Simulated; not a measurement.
# GeBaAl, PBE with spin-orbit coupling: a self-consistent calculation at fixed positions

Program: an electronic-structure code (development build), plane waves with its own PAW datasets. The cell is a known structure type with other elements put in, at an estimated volume. It was generated, and needn't be a real material.

## Input

Lengths are in Å, energies in eV and positions fractional. Keys for the starting density, mixing and convergence are left out.

```yaml
crystal:
  lattice:
    - [0.0, 3.485692, 3.485692]
    - [3.485692, 0.0, 3.485692]
    - [3.485692, 3.485692, 0.0]
  atoms:
    - { symbol: Ge, position: [0.5, 0.5, 0.5] }
    - { symbol: Ba, position: [0.75, 0.75, 0.75] }
    - { symbol: Al, position: [0.25, 0.25, 0.25] }
kpoints:
  mp_grid: { grid: [5, 5, 5], shift: [0.0, 0.0, 0.0] }
magnetization:
  noncollinear: true
  spin_orbit: true
scf:
  occupations: { method: fermi_dirac }
hamiltonian:
  pseudopotentials: { kind: paw_fr }
  xc: pbe
basis:
  ecutwfc: 420
```

## Result

- Free energy: -10787.1363 eV per cell, -3595.7121 eV per atom (its zero depends on the PAW datasets)
- Energy extrapolated to zero smearing: -10787.1071 eV per cell
- Valence electrons: 27
- k-points at the start of the run: 10
- Spin: spinor wavefunctions, with every site's spin moment under 0.01 μB

Electrons near each atom are the smooth valence density's integral over a sphere (radii in Å: Ge 1.40, Ba 1.40, Al 1.40). The spheres may overlap, only waves up to 11 Å⁻¹ are summed, and the values aren't ionic charges.

| Atom | Electrons |
|---|---|
| Ge 1 | 12.89 |
| Ba 2 | 7.46 |
| Al 3 | 1.75 |

Long-wave Fourier components of the smooth valence density, as the integral over the cell of the density times exp(-iG·r), in electrons:

| h k l | d, Å | Re | Im |
|---|---|---|---|
| 0 0 1 | 4.025 | -11.2 | 4.09 |
| 0 1 0 | 4.025 | -11.2 | 4.09 |
| 1 0 0 | 4.025 | -11.2 | 4.09 |
| 1 1 1 | 4.025 | -11.2 | -4.09 |
| 0 1 1 | 3.486 | 5.33 | 0.00 |
| 1 0 1 | 3.486 | 5.33 | 0.00 |
| 1 1 0 | 3.486 | 5.33 | 0.00 |
| 1 2 1 | 2.465 | 10.7 | 0.00 |
| 2 1 1 | 2.465 | 10.7 | 0.00 |
| 0 1 -1 | 2.465 | 10.7 | 0.00 |
| 1 0 -1 | 2.465 | 10.7 | 0.00 |
| 1 1 2 | 2.465 | 10.7 | 0.00 |
| 1 -1 0 | 2.465 | 10.7 | 0.00 |
| 0 1 2 | 2.102 | -7.49 | -1.37 |

This state isn't known to be the ground state.
